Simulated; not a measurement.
# In4, a composed functional: a self-consistent calculation at fixed positions

Program: an electronic-structure code (development build), plane waves with its own PAW datasets. The cell is a known structure type with other elements put in, at an estimated volume. It was generated, and needn't be a real material.

## Input

Lengths are in Å, energies in eV and positions fractional. Keys for the starting density, mixing and convergence are left out.

```yaml
crystal:
  lattice:
    - [3.114534, 2.120962, 0.0]
    - [3.114534, -2.120962, 0.0]
    - [0.0, 0.0, -8.214605]
  atoms:
    - { symbol: In, position: [0.1381, 0.8619, 0.8891] }
    - { symbol: In, position: [0.3619, 0.6381, 0.3891] }
    - { symbol: In, position: [0.8619, 0.1381, 0.1109] }
    - { symbol: In, position: [0.6381, 0.3619, 0.6109] }
kpoints:
  mp_grid: { grid: [3, 3, 1], shift: [0, 0, 0] }
magnetization:
  spin_polarized: false
scf:
  occupations: { method: fermi_dirac, width: 0.1298 }
hamiltonian:
  pseudopotentials: { kind: paw }
  xc: { exchange: pbesol, correlation: pbesol, exx: { coeff: 0.19 } }
basis:
  ecutwfc: 420
```

## Result

The hybrid ran on the mesh above. Its free energy and density were then corrected to a 5×5×3 mesh, by adding the change that a PBEsol run showed between the two meshes.

- Free energy: -22168.3809 eV per cell, -5542.0952 eV per atom (its zero depends on the PAW datasets)
- Valence electrons: 52
- k-points at the start of the run: 4
- Spin: not polarised

Electrons near each atom are the smooth valence density's integral over a sphere (radii in Å: In 1.40). The spheres may overlap, only waves up to 11 Å⁻¹ are summed, and the values aren't ionic charges.

| Atom | Electrons |
|---|---|
| In 1 | 11.73 |
| In 2 | 11.73 |
| In 3 | 11.73 |
| In 4 | 11.73 |

Long-wave Fourier components of the smooth valence density, as its integral over the cell times exp(-iG·r), in electrons:

| h k l | d, Å | Re | Im |
|---|---|---|---|
| 0 0 2 | 4.107 | 6.69 | 0.00 |
| 0 1 1 | 3.225 | 15.9 | 0.00 |
| 0 1 -1 | 3.225 | 15.9 | 0.00 |
| 1 0 1 | 3.225 | 15.9 | 0.00 |
| 1 0 -1 | 3.225 | 15.9 | 0.00 |
| 1 1 0 | 3.115 | 31.2 | 0.00 |
| 0 1 2 | 2.667 | -20.1 | 0.00 |
| 0 1 -2 | 2.667 | 20.1 | 0.00 |
| 1 0 2 | 2.667 | 20.1 | 0.00 |
| 1 0 -2 | 2.667 | -20.1 | 0.00 |
| 1 1 2 | 2.482 | 4.46 | 0.00 |
| 1 1 -2 | 2.482 | 4.46 | 0.00 |
| 0 1 3 | 2.158 | -6.51 | 0.00 |
| 0 1 -3 | 2.158 | -6.51 | 0.00 |

This state isn't known to be the ground state.
